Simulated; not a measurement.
# Si2Ni2U, PBE: a self-consistent calculation at fixed positions

Program: an electronic-structure code (development build), plane waves with its own PAW datasets. The cell matches entry 1534210 of the Crystallography Open Database, at 1.031 times its volume per atom.

## Input

Lengths are in Å, energies in eV and positions fractional. Keys for the starting density, mixing and convergence are left out.

```yaml
crystal:
  lattice:
    - [0.0, 4.001968, 0.0]
    - [4.001968, 0.0, 0.0]
    - [2.000984, 2.000984, -4.807717]
  atoms:
    - { symbol: Si, position: [0.375, 0.375, 0.25] }
    - { symbol: Si, position: [0.625, 0.625, 0.75] }
    - { symbol: Ni, position: [0.75, 0.25, 0.5] }
    - { symbol: Ni, position: [0.25, 0.75, 0.5] }
    - { symbol: U, position: [0.0, 0.0, 0.0] }
kpoints:
  mp_grid: { grid: [5, 5, 4], shift: [0.5, 0.5, 0.0] }
magnetization:
  spin_polarized: false
scf:
  occupations: { method: fermi_dirac }
  lower_state_search: "off"
hamiltonian:
  pseudopotentials: { kind: paw }
  xc: pbe
basis:
  ecutwfc: 420
```

## Result

- Free energy: -27044.5700 eV per cell, -5408.9140 eV per atom (its zero depends on the PAW datasets)
- Energy extrapolated to zero smearing: -27044.4198 eV per cell
- Valence electrons: 58
- k-points at the start of the run: 33
- Spin: not polarised

Electrons near each atom are the smooth valence density's integral over a sphere (radii in Å: Si 1.40, Ni 1.38, U 1.40). The spheres may overlap, only waves up to 11 Å⁻¹ are summed, and the values aren't ionic charges.

| Atom | Electrons |
|---|---|
| Si 1 | 3.75 |
| Si 2 | 3.75 |
| Ni 3 | 17.94 |
| Ni 4 | 17.94 |
| U 5 | 10.83 |

Long-wave Fourier components of the smooth valence density, as the integral over the cell of the density times exp(-iG·r), in electrons:

| h k l | d, Å | Re | Im |
|---|---|---|---|
| 0 0 1 | 4.808 | -22.6 | 0.00 |
| 0 1 0 | 3.695 | 4.79 | 0.00 |
| 0 1 1 | 3.695 | 4.79 | 0.00 |
| 1 0 0 | 3.695 | 4.79 | 0.00 |
| 1 0 1 | 3.695 | 4.79 | 0.00 |
| 1 1 1 | 2.830 | -19.9 | 0.00 |
| 1 -1 0 | 2.830 | -19.9 | 0.00 |
| 0 1 2 | 2.502 | 4.53 | 0.00 |
| 0 1 -1 | 2.502 | 4.53 | 0.00 |
| 1 0 2 | 2.502 | 4.53 | 0.00 |
| 1 0 -1 | 2.502 | 4.53 | 0.00 |
| 1 1 0 | 2.439 | 27.7 | 0.00 |
| 1 1 2 | 2.439 | 27.7 | 0.00 |
| 1 -1 1 | 2.439 | 27.7 | 0.00 |

This state isn't known to be the ground state. Spin polarisation was switched off, and a magnetic state may lie much lower.
